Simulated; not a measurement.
# La4Mg2Pb2, PBE: a self-consistent calculation at fixed positions

Program: an electronic-structure code (development build), plane waves with its own PAW datasets. The cell is a known structure type with other elements put in, then strained and with its atoms displaced. It was generated, and needn't be a real material.

## Input

Lengths are in Å, energies in eV and positions fractional. Keys for the starting density, mixing and convergence are left out.

```yaml
crystal:
  lattice:
    - [5.583783, 0.058006, -0.020347]
    - [-2.741657, 4.830618, 0.06818]
    - [-0.040499, 0.133318, 10.899199]
  atoms:
    - { symbol: La, position: [0.311914, 0.663316, 0.578693] }
    - { symbol: La, position: [0.697202, 0.345285, 0.086997] }
    - { symbol: La, position: [0.338763, 0.672126, 0.917331] }
    - { symbol: La, position: [0.634227, 0.324998, 0.424054] }
    - { symbol: Mg, position: [0.988882, 0.992247, 0.251698] }
    - { symbol: Mg, position: [0.994032, 0.998736, 0.750454] }
    - { symbol: Pb, position: [0.332417, 0.657236, 0.248937] }
    - { symbol: Pb, position: [0.661093, 0.31927, 0.749276] }
kpoints:
  mp_grid: { grid: [4, 4, 2], shift: [0.0, 0.0, 0.5] }
magnetization:
  spin_polarized: false
scf:
  occupations: { method: fermi_dirac }
  lower_state_search: "off"
hamiltonian:
  pseudopotentials: { kind: paw }
  xc: pbe
basis:
  ecutwfc: 420
```

## Result

- Free energy: -52661.4999 eV per cell, -6582.6875 eV per atom (its zero depends on the PAW datasets)
- Energy extrapolated to zero smearing: -52661.3231 eV per cell
- Valence electrons: 92
- k-points at the start of the run: 16
- Spin: not polarised

Electrons near each atom are the smooth valence density's integral over a sphere (radii in Å: La 1.40, Mg 1.40, Pb 1.40). The spheres may overlap, only waves up to 11 Å⁻¹ are summed, and the values aren't ionic charges.

| Atom | Electrons |
|---|---|
| La 1 | 8.20 |
| La 2 | 8.18 |
| La 3 | 8.18 |
| La 4 | 8.20 |
| Mg 5 | 8.76 |
| Mg 6 | 8.75 |
| Pb 7 | 12.05 |
| Pb 8 | 12.05 |

Long-wave Fourier components of the smooth valence density, as its integral over the cell times exp(-iG·r), in electrons:

| h k l | d, Å | Re | Im |
|---|---|---|---|
| 0 0 1 | 10.897 | -0.51 | -0.08 |
| 0 0 2 | 5.448 | -24.0 | -0.37 |
| 1 0 0 | 4.885 | -7.62 | 0.11 |
| 0 1 0 | 4.858 | -7.73 | -0.14 |
| 1 -1 0 | 4.798 | -8.20 | 0.55 |
| 0 1 1 | 4.477 | 6.94 | 2.25 |
| 1 0 1 | 4.466 | -5.09 | 1.23 |
| 1 0 -1 | 4.448 | 7.46 | 1.50 |
| 1 -1 -1 | 4.421 | -7.59 | 2.63 |
| 0 1 -1 | 4.397 | -7.50 | -0.74 |
| 1 -1 1 | 4.361 | 6.18 | 0.02 |
| 0 1 2 | 3.670 | -12.2 | 1.49 |
| 1 0 2 | 3.647 | -10.3 | -2.80 |
| 1 -1 -2 | 3.634 | -11.6 | -2.89 |

This state isn't known to be the ground state.
